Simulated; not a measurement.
# Rh3Cr3As3, r2SCAN: a self-consistent calculation at fixed positions

Program: an electronic-structure code (development build), plane waves with its own PAW datasets. The cell matches entry 1008980 of the Crystallography Open Database, at 0.976 times its volume per atom.

## Input

Lengths are in Å, energies in eV and positions fractional. Keys for the starting density, mixing and convergence are left out.

```yaml
crystal:
  lattice:
    - [6.331572, 0.0, 0.0]
    - [-3.165786, 5.483306, 0.0]
    - [0.0, 0.0, 3.687466]
  atoms:
    - { symbol: Rh, position: [0.261, 0.0, 0.0] }
    - { symbol: Rh, position: [0.739, 0.739, 0.0] }
    - { symbol: Rh, position: [0.0, 0.261, 0.0] }
    - { symbol: Cr, position: [0.588, 0.0, 0.5] }
    - { symbol: Cr, position: [0.412, 0.412, 0.5] }
    - { symbol: Cr, position: [0.0, 0.588, 0.5] }
    - { symbol: As, position: [0.0, 0.0, 0.5] }
    - { symbol: As, position: [0.3333, 0.6667, 0.0] }
    - { symbol: As, position: [0.6667, 0.3333, 0.0] }
kpoints:
  mp_grid: { grid: [4, 4, 5], shift: [0.0, 0.0, 0.5] }
magnetization:
  spin_polarized: false
scf:
  occupations: { method: fermi_dirac }
  lower_state_search: "off"
hamiltonian:
  pseudopotentials: { kind: paw }
  xc: r2scan
basis:
  ecutwfc: 500
```

## Result

- Free energy: -43987.3822 eV per cell, -4887.4869 eV per atom (its zero depends on the PAW datasets)
- Energy extrapolated to zero smearing: -43987.1917 eV per cell
- Valence electrons: 138
- k-points at the start of the run: 21
- Spin: not polarised

Electrons near each atom are the smooth valence density's integral over a sphere (radii in Å: Rh 1.40, Cr 1.40, As 1.40). The spheres may overlap, only waves up to 11 Å⁻¹ are summed, and the values aren't ionic charges.

| Atom | Electrons |
|---|---|
| Rh 1 | 16.66 |
| Rh 2 | 16.66 |
| Rh 3 | 16.66 |
| Cr 4 | 13.28 |
| Cr 5 | 13.28 |
| Cr 6 | 13.28 |
| As 7 | 14.70 |
| As 8 | 14.68 |
| As 9 | 14.68 |

Long-wave Fourier components of the smooth valence density, as its integral over the cell times exp(-iG·r), in electrons:

| h k l | d, Å | Re | Im |
|---|---|---|---|
| 0 1 0 | 5.483 | 4.06 | 0.00 |
| 1 0 0 | 5.483 | 4.06 | 0.00 |
| 1 -1 0 | 5.483 | 4.05 | 0.00 |
| 0 0 1 | 3.688 | 16.8 | 0.00 |
| 1 1 0 | 3.166 | 6.25 | -5.10 |
| 1 -2 0 | 3.166 | 6.25 | -5.10 |
| 2 -1 0 | 3.166 | 6.25 | 5.10 |
| 0 1 1 | 3.060 | -4.33 | 0.00 |
| 0 1 -1 | 3.060 | -4.33 | 0.00 |
| 1 0 1 | 3.060 | -4.33 | 0.00 |
| 1 0 -1 | 3.060 | -4.33 | 0.00 |
| 1 -1 1 | 3.060 | -4.34 | 0.00 |
| 1 -1 -1 | 3.060 | -4.34 | 0.00 |
| 0 2 0 | 2.742 | 6.88 | 0.00 |

This state isn't known to be the ground state.
